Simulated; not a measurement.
# LaBAl2Ru2, r2SCAN: a self-consistent calculation at fixed positions

Program: an electronic-structure code (development build), plane waves with its own PAW datasets. The cell is a slab in vacuum. It was generated, and needn't be a real material.

## Input

Lengths are in Å, energies in eV and positions fractional. Keys for the starting density, mixing and convergence are left out.

```yaml
crystal:
  lattice:
    - [4.23632, 0.0, 0.0]
    - [-0.015065, -4.225688, 0.0]
    - [0.0, 0.0, 15.783072]
  atoms:
    - { symbol: La, position: [0.00803, 0.003549, 0.050796] }
    - { symbol: B, position: [0.975608, 0.011613, 0.230272] }
    - { symbol: Al, position: [0.520372, 0.513823, 0.320708] }
    - { symbol: Al, position: [0.525219, 0.527945, 0.127419] }
    - { symbol: Ru, position: [0.486004, 0.97901, 0.214308], spin: 2.0 }
    - { symbol: Ru, position: [0.974911, 0.465963, 0.220826], spin: 2.0 }
kpoints:
  mp_grid: { grid: [4, 4, 1], shift: [0.5, 0.5, 0.0] }
magnetization:
  spin_polarized: true
scf:
  occupations: { method: fermi_dirac, width: 0.0465 }
hamiltonian:
  pseudopotentials: { kind: paw }
  xc: r2scan
basis:
  ecutwfc: 500
```

## Result

- Free energy: -19283.6956 eV per cell, -3213.9493 eV per atom (its zero depends on the PAW datasets)
- Energy extrapolated to zero smearing: -19283.6949 eV per cell
- Valence electrons: 52
- k-points at the start of the run: 8
- Spin: collinear, with every site's spin moment under 0.01 μB

Electrons near each atom are the smooth valence density's integral over a sphere (radii in Å: La 1.40, B 1.15, Al 1.40, Ru 1.40). The spheres may overlap, only waves up to 11 Å⁻¹ are summed, and the values aren't ionic charges.

| Atom | Electrons |
|---|---|
| La 1 | 8.17 |
| B 2 | 3.10 |
| Al 3 | 1.92 |
| Al 4 | 2.45 |
| Ru 5 | 15.42 |
| Ru 6 | 15.47 |

Long-wave Fourier components of the smooth valence density, as its integral over the cell times exp(-iG·r), in electrons:

| h k l | d, Å | Re | Im |
|---|---|---|---|
| 0 0 1 | 15.783 | 17.4 | -41.6 |
| 0 0 2 | 7.891 | -24.0 | -18.6 |
| 0 0 3 | 5.261 | -11.7 | 17.1 |
| 1 0 0 | 4.236 | 5.42 | 1.25 |
| 0 1 0 | 4.226 | 5.70 | -0.93 |
| 1 0 1 | 4.091 | 6.14 | -1.99 |
| 1 0 -1 | 4.091 | 3.48 | 1.92 |
| 0 1 1 | 4.082 | 4.94 | -2.15 |
| 0 1 -1 | 4.082 | 6.78 | 1.91 |
| 0 0 4 | 3.946 | 18.1 | 11.4 |
| 1 0 2 | 3.732 | 3.09 | -3.85 |
| 1 0 -2 | 3.732 | 2.68 | 1.12 |
| 0 1 2 | 3.725 | 3.18 | -3.45 |
| 0 1 -2 | 3.725 | 3.56 | 5.25 |

This state isn't known to be the ground state.
